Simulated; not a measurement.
# Sr16O15, r2SCAN: a self-consistent calculation at fixed positions

Program: an electronic-structure code (development build), plane waves with its own PAW datasets. The cell is a crystal's, with a point defect. It was generated, and needn't be a real material.

## Input

Lengths are in Å, energies in eV and positions fractional. Keys for the starting density, mixing and convergence are left out.

```yaml
crystal:
  lattice:
    - [-5.18156715, 5.18156715, 5.18156715]
    - [5.18156715, -5.18156715, 5.18156715]
    - [5.18156715, 5.18156715, -5.18156715]
  atoms:
    - { symbol: Sr, position: [0.000742743, 0.000742743, 0.0], spin: 0.1667 }
    - { symbol: Sr, position: [0.000742743, 0.25, 0.750742743], spin: 0.1667 }
    - { symbol: Sr, position: [0.0, 0.5, 0.5] }
    - { symbol: Sr, position: [0.0, 0.75, 0.25] }
    - { symbol: Sr, position: [0.25, 0.000742743, 0.750742743], spin: 0.1667 }
    - { symbol: Sr, position: [0.25, 0.25, 0.5] }
    - { symbol: Sr, position: [0.25, 0.499257257, 0.249257257], spin: 0.1667 }
    - { symbol: Sr, position: [0.25, 0.75, 0.0] }
    - { symbol: Sr, position: [0.5, 0.0, 0.5] }
    - { symbol: Sr, position: [0.499257257, 0.25, 0.249257257], spin: 0.1667 }
    - { symbol: Sr, position: [0.499257257, 0.499257257, 0.0], spin: 0.1667 }
    - { symbol: Sr, position: [0.5, 0.75, 0.75] }
    - { symbol: Sr, position: [0.75, 0.0, 0.25] }
    - { symbol: Sr, position: [0.75, 0.25, 0.0] }
    - { symbol: Sr, position: [0.75, 0.5, 0.75] }
    - { symbol: Sr, position: [0.75, 0.75, 0.5] }
    - { symbol: O, position: [0.5, 0.5, 0.5] }
    - { symbol: O, position: [0.5, 0.75, 0.25] }
    - { symbol: O, position: [0.5, 0.0, 0.0] }
    - { symbol: O, position: [0.5, 0.25, 0.75] }
    - { symbol: O, position: [0.75, 0.5, 0.25] }
    - { symbol: O, position: [0.75, 0.75, 0.0] }
    - { symbol: O, position: [0.75, 0.0, 0.75] }
    - { symbol: O, position: [0.75, 0.25, 0.5] }
    - { symbol: O, position: [0.0, 0.5, 0.0] }
    - { symbol: O, position: [0.0, 0.75, 0.75] }
    - { symbol: O, position: [0.0, 0.0, 0.5] }
    - { symbol: O, position: [0.0, 0.25, 0.25] }
    - { symbol: O, position: [0.25, 0.5, 0.75] }
    - { symbol: O, position: [0.25, 0.75, 0.5] }
    - { symbol: O, position: [0.25, 0.0, 0.25] }
kpoints:
  mp_grid: { grid: [3, 3, 3], shift: [0.0, 0.0, 0.0] }
magnetization:
  spin_polarized: true
scf:
  occupations: { method: fermi_dirac, width: 0.0669 }
hamiltonian:
  pseudopotentials: { kind: paw }
  xc: r2scan
basis:
  ecutwfc: 500
total_charge: 1
```

## Result

- Free energy: -65470.0561 eV per cell, -2111.9373 eV per atom (its zero depends on the PAW datasets)
- Energy extrapolated to zero smearing: -65470.0561 eV per cell
- Valence electrons: 249
- k-points at the start of the run: 4
- Spin: collinear

Electrons near each atom are the smooth valence density's integral over a sphere (radii in Å: Sr 1.40, O 0.95). The spheres may overlap, only waves up to 11 Å⁻¹ are summed, and the values aren't ionic charges. The spin moments are the program's own, from other spheres that don't overlap.

| Atom | Electrons | Spin moment, μB |
|---|---|---|
| Sr 1 | 8.10 | -0.02 |
| Sr 2 | 8.10 | -0.02 |
| Sr 3 | 8.11 | 0.00 |
| Sr 4 | 8.11 | 0.00 |
| Sr 5 | 8.10 | -0.02 |
| Sr 6 | 8.11 | 0.00 |
| Sr 7 | 8.10 | -0.02 |
| Sr 8 | 8.11 | 0.00 |
| Sr 9 | 8.11 | 0.00 |
| Sr 10 | 8.10 | -0.02 |
| Sr 11 | 8.10 | -0.02 |
| Sr 12 | 8.11 | 0.00 |
| Sr 13 | 8.11 | 0.00 |
| Sr 14 | 8.11 | 0.00 |
| Sr 15 | 8.11 | 0.00 |
| Sr 16 | 8.11 | 0.00 |
| O 17 | 5.65 | 0.00 |
| O 18 | 5.65 | 0.00 |
| O 19 | 5.65 | 0.00 |
| O 20 | 5.65 | 0.00 |
| O 21 | 5.65 | 0.00 |
| O 22 | 5.64 | -0.01 |
| O 23 | 5.65 | 0.00 |
| O 24 | 5.64 | -0.01 |
| O 25 | 5.65 | 0.00 |
| O 26 | 5.65 | 0.00 |
| O 27 | 5.65 | 0.00 |
| O 28 | 5.65 | 0.00 |
| O 29 | 5.65 | 0.00 |
| O 30 | 5.64 | -0.01 |
| O 31 | 5.65 | 0.00 |

Long-wave Fourier components of the smooth valence density, as its integral over the cell times exp(-iG·r), in electrons:

| h k l | d, Å | Re | Im |
|---|---|---|---|
| 0 0 1 | 7.328 | -5.83 | 0.00 |
| 0 1 0 | 7.328 | 0.00 | 5.83 |
| 0 1 -1 | 7.328 | 0.00 | 5.83 |
| 1 0 0 | 7.328 | 0.00 | 5.83 |
| 1 0 -1 | 7.328 | 0.00 | 5.83 |
| 1 -1 0 | 7.328 | -5.83 | 0.00 |
| 1 1 -1 | 5.182 | 5.81 | 0.00 |
| 1 -1 1 | 5.182 | -5.81 | 0.00 |
| 1 -1 -1 | 5.182 | -5.81 | 0.00 |
| 0 1 1 | 4.231 | 0.00 | 5.28 |
| 0 1 -2 | 4.231 | 0.00 | 5.28 |
| 0 2 -1 | 4.231 | 5.28 | 0.00 |
| 1 0 1 | 4.231 | 0.00 | 5.28 |
| 1 1 0 | 4.231 | 5.28 | 0.00 |

This state isn't known to be the ground state.
